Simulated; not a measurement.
# HF2Na, PBE: a self-consistent calculation at fixed positions

Program: an electronic-structure code (development build), plane waves with its own PAW datasets. The cell is disordered. It was generated, and needn't be a real material.

## Input

Lengths are in Å, energies in eV and positions fractional. Keys for the starting density, mixing and convergence are left out.

```yaml
crystal:
  lattice:
    - [3.848831, -0.37037, -0.822827]
    - [-0.183896, 2.924236, -0.194272]
    - [-0.05405, -0.300351, 4.588453]
  atoms:
    - { symbol: H, position: [0.993843, 0.44688, 0.661123] }
    - { symbol: F, position: [0.063945, 0.400034, 0.324192] }
    - { symbol: F, position: [0.543245, 0.172686, 0.571614] }
    - { symbol: Na, position: [0.527958, 0.742972, 0.042419] }
kpoints:
  mp_grid: { grid: [5, 6, 4], shift: [0.0, 0.5, 0.5] }
magnetization:
  spin_polarized: false
scf:
  occupations: { method: fermi_dirac }
  lower_state_search: "off"
hamiltonian:
  pseudopotentials: { kind: paw }
  xc: pbe
basis:
  ecutwfc: 420
```

## Result

- Free energy: -3117.6556 eV per cell, -779.4139 eV per atom (its zero depends on the PAW datasets)
- Energy extrapolated to zero smearing: -3117.6554 eV per cell
- Valence electrons: 24
- k-points at the start of the run: 60
- Spin: not polarised

Electrons near each atom are the smooth valence density's integral over a sphere (radii in Å: H 0.66, F 0.96, Na 1.40). The spheres may overlap, only waves up to 11 Å⁻¹ are summed, and the values aren't ionic charges.

| Atom | Electrons |
|---|---|
| H 1 | 0.36 |
| F 2 | 6.58 |
| F 3 | 6.56 |
| Na 4 | 8.16 |

Long-wave Fourier components of the smooth valence density, as its integral over the cell times exp(-iG·r), in electrons:

| h k l | d, Å | Re | Im |
|---|---|---|---|
| 0 0 1 | 4.431 | -1.79 | -4.40 |
| 1 0 0 | 3.804 | -6.83 | 0.65 |
| 1 0 -1 | 3.295 | -1.79 | 5.79 |
| 0 1 0 | 2.867 | -2.51 | -1.45 |
| 0 1 -1 | 2.613 | -1.44 | 6.97 |
| 1 0 1 | 2.599 | -5.96 | -3.65 |
| 1 -1 0 | 2.509 | -4.86 | 6.76 |
| 0 1 1 | 2.244 | 0.68 | 14.2 |
| 0 0 2 | 2.216 | 4.83 | -3.11 |
| 1 -1 -1 | 2.193 | -1.06 | 6.31 |
| 1 -1 1 | 2.173 | 11.0 | 6.58 |
| 1 0 -2 | 2.147 | -12.4 | -6.33 |
| 1 1 -1 | 2.134 | 6.07 | -11.8 |
| 1 1 0 | 2.119 | -5.89 | -2.48 |

This state isn't known to be the ground state.
